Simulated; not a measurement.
# Cu2Al2O4, a composed functional: a self-consistent calculation at fixed positions

Program: an electronic-structure code (development build), plane waves with its own PAW datasets. The cell is strained, with displaced atoms. It was generated, and needn't be a real material.

## Input

Lengths are in Å, energies in eV and positions fractional. Keys for the starting density, mixing and convergence are left out.

```yaml
crystal:
  lattice:
    - [1.453183, 2.489536, 0.02958]
    - [-1.301658, 2.402053, 0.042547]
    - [-0.051238, 0.164545, 11.438712]
  atoms:
    - { symbol: Cu, position: [0.33316, 0.351013, 0.248598] }
    - { symbol: Cu, position: [0.674241, 0.601132, 0.74974] }
    - { symbol: Al, position: [0.08122, 0.02009, 0.987093] }
    - { symbol: Al, position: [0.057628, 0.890891, 0.494313] }
    - { symbol: O, position: [0.255304, 0.418657, 0.090207] }
    - { symbol: O, position: [0.619002, 0.688478, 0.586845] }
    - { symbol: O, position: [0.259496, 0.305326, 0.417017] }
    - { symbol: O, position: [0.602669, 0.732006, 0.920099] }
kpoints:
  mp_grid: { grid: [7, 8, 2], shift: [0.5, 0.5, 0.5] }
magnetization:
  spin_polarized: false
scf:
  occupations: { method: fermi_dirac, width: 0.0511 }
  lower_state_search: "off"
hamiltonian:
  pseudopotentials: { kind: paw }
  xc: { exchange: rpw86, correlation: none }
basis:
  ecutwfc: 420
```

## Result

- Free energy: -16565.8581 eV per cell, -2070.7323 eV per atom (its zero depends on the PAW datasets)
- Energy extrapolated to zero smearing: -16565.8581 eV per cell
- Valence electrons: 68
- k-points at the start of the run: 56
- Spin: not polarised

Electrons near each atom are the smooth valence density's integral over a sphere (radii in Å: Cu 1.40, Al 1.40, O 0.95). The spheres may overlap, only waves up to 11 Å⁻¹ are summed, and the values aren't ionic charges.

| Atom | Electrons |
|---|---|
| Cu 1 | 18.93 |
| Cu 2 | 18.80 |
| Al 3 | 5.23 |
| Al 4 | 4.79 |
| O 5 | 5.89 |
| O 6 | 5.90 |
| O 7 | 6.00 |
| O 8 | 6.06 |

Long-wave Fourier components of the smooth valence density, as the integral over the cell of the density times exp(-iG·r), in electrons:

| h k l | d, Å | Re | Im |
|---|---|---|---|
| 0 0 1 | 11.435 | 0.12 | -0.13 |
| 0 0 2 | 5.717 | -20.5 | -0.54 |
| 0 0 3 | 3.812 | -0.39 | 0.09 |
| 0 0 4 | 2.859 | 20.0 | 1.55 |
| 1 0 0 | 2.464 | -18.7 | -2.73 |
| 1 1 0 | 2.441 | -15.9 | -3.06 |
| 1 0 1 | 2.411 | -29.4 | -2.50 |
| 1 0 -1 | 2.406 | 28.8 | 2.08 |
| 1 1 1 | 2.402 | 31.6 | 5.88 |
| 1 1 -1 | 2.373 | -29.4 | -2.51 |
| 0 1 0 | 2.335 | -23.9 | -0.74 |
| 0 1 1 | 2.298 | -24.5 | 0.48 |
| 0 0 5 | 2.287 | 0.49 | 0.64 |
| 0 1 -1 | 2.277 | 22.8 | 2.90 |

This state isn't known to be the ground state.
